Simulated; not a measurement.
# Li4Mn2Ni2O8, r2SCAN: a self-consistent calculation at fixed positions

Program: an electronic-structure code (development build), plane waves with its own PAW datasets. The cell is a slab in vacuum. It was generated, and needn't be a real material.

## Input

Lengths are in Å, energies in eV and positions fractional. Keys for the starting density, mixing and convergence are left out.

```yaml
crystal:
  lattice:
    - [6.235708, 0.0, 0.0]
    - [-0.050736, -4.979751, 0.0]
    - [0.0, 0.0, 20.52197029]
  atoms:
    - { symbol: Li, position: [0.747285, 0.991955, 0.5848434] }
    - { symbol: Li, position: [0.747157, 0.493627, 0.41419025] }
    - { symbol: Li, position: [0.246589, 0.986286, 0.58580975] }
    - { symbol: Li, position: [0.247585, 0.494996, 0.4145098] }
    - { symbol: Mn, position: [0.500858, 0.990616, 0.45700947] }
    - { symbol: Mn, position: [0.994454, 0.490956, 0.54356043] }
    - { symbol: Ni, position: [0.999569, 0.97788, 0.45326284] }
    - { symbol: Ni, position: [0.498833, 0.478424, 0.54674229] }
    - { symbol: O, position: [0.492636, 0.150601, 0.54966013] }
    - { symbol: O, position: [0.994468, 0.655481, 0.44990327] }
    - { symbol: O, position: [0.494818, 0.573348, 0.46929175] }
    - { symbol: O, position: [0.999789, 0.075833, 0.53085607] }
    - { symbol: O, position: [0.786652, 0.099059, 0.4175054] }
    - { symbol: O, position: [0.706395, 0.588537, 0.58266378] }
    - { symbol: O, position: [0.210885, 0.090631, 0.41731144] }
    - { symbol: O, position: [0.285534, 0.58763, 0.58065589] }
kpoints:
  mp_grid: { grid: [3, 4, 1], shift: [0.0, 0.5, 0.0] }
magnetization:
  spin_polarized: false
scf:
  occupations: { method: fermi_dirac, width: 0.1035 }
  lower_state_search: "off"
hamiltonian:
  pseudopotentials: { kind: paw }
  xc: r2scan
efield:
  axis: 3
  dipole_correction: true
basis:
  ecutwfc: 500
```

## Result

- Free energy: -24859.4318 eV per cell, -1553.7145 eV per atom (its zero depends on the PAW datasets)
- Energy extrapolated to zero smearing: -24859.2129 eV per cell
- Valence electrons: 126
- k-points at the start of the run: 6
- Spin: not polarised

Electrons near each atom are the smooth valence density's integral over a sphere (radii in Å: Li 1.40, Mn 1.40, Ni 1.38, O 0.95). The spheres may overlap, only waves up to 11 Å⁻¹ are summed, and the values aren't ionic charges.

| Atom | Electrons |
|---|---|
| Li 1 | 3.29 |
| Li 2 | 3.39 |
| Li 3 | 3.38 |
| Li 4 | 3.31 |
| Mn 5 | 14.42 |
| Mn 6 | 14.43 |
| Ni 7 | 21.11 |
| Ni 8 | 21.28 |
| O 9 | 5.83 |
| O 10 | 5.85 |
| O 11 | 5.79 |
| O 12 | 5.78 |
| O 13 | 5.76 |
| O 14 | 5.82 |
| O 15 | 5.78 |
| O 16 | 5.80 |

Long-wave Fourier components of the smooth valence density, as its integral over the cell times exp(-iG·r), in electrons:

| h k l | d, Å | Re | Im |
|---|---|---|---|
| 0 0 1 | 20.522 | -117 | -0.03 |
| 0 0 2 | 10.261 | 91.7 | 0.01 |
| 0 0 3 | 6.841 | -56.8 | 0.08 |
| 1 0 0 | 6.235 | -0.10 | 0.17 |
| 1 0 1 | 5.966 | 0.17 | -6.54 |
| 1 0 -1 | 5.966 | 0.07 | 6.27 |
| 1 0 2 | 5.329 | -0.27 | 11.4 |
| 1 0 -2 | 5.329 | -0.03 | -11.3 |
| 0 0 4 | 5.130 | 20.1 | -0.23 |
| 0 1 0 | 4.980 | -0.16 | -0.16 |
| 0 1 1 | 4.839 | -0.71 | -16.6 |
| 0 1 -1 | 4.839 | 1.00 | 16.8 |
| 1 0 3 | 4.608 | 0.39 | -13.8 |
| 1 0 -3 | 4.608 | -0.02 | 13.9 |

This state isn't known to be the ground state.
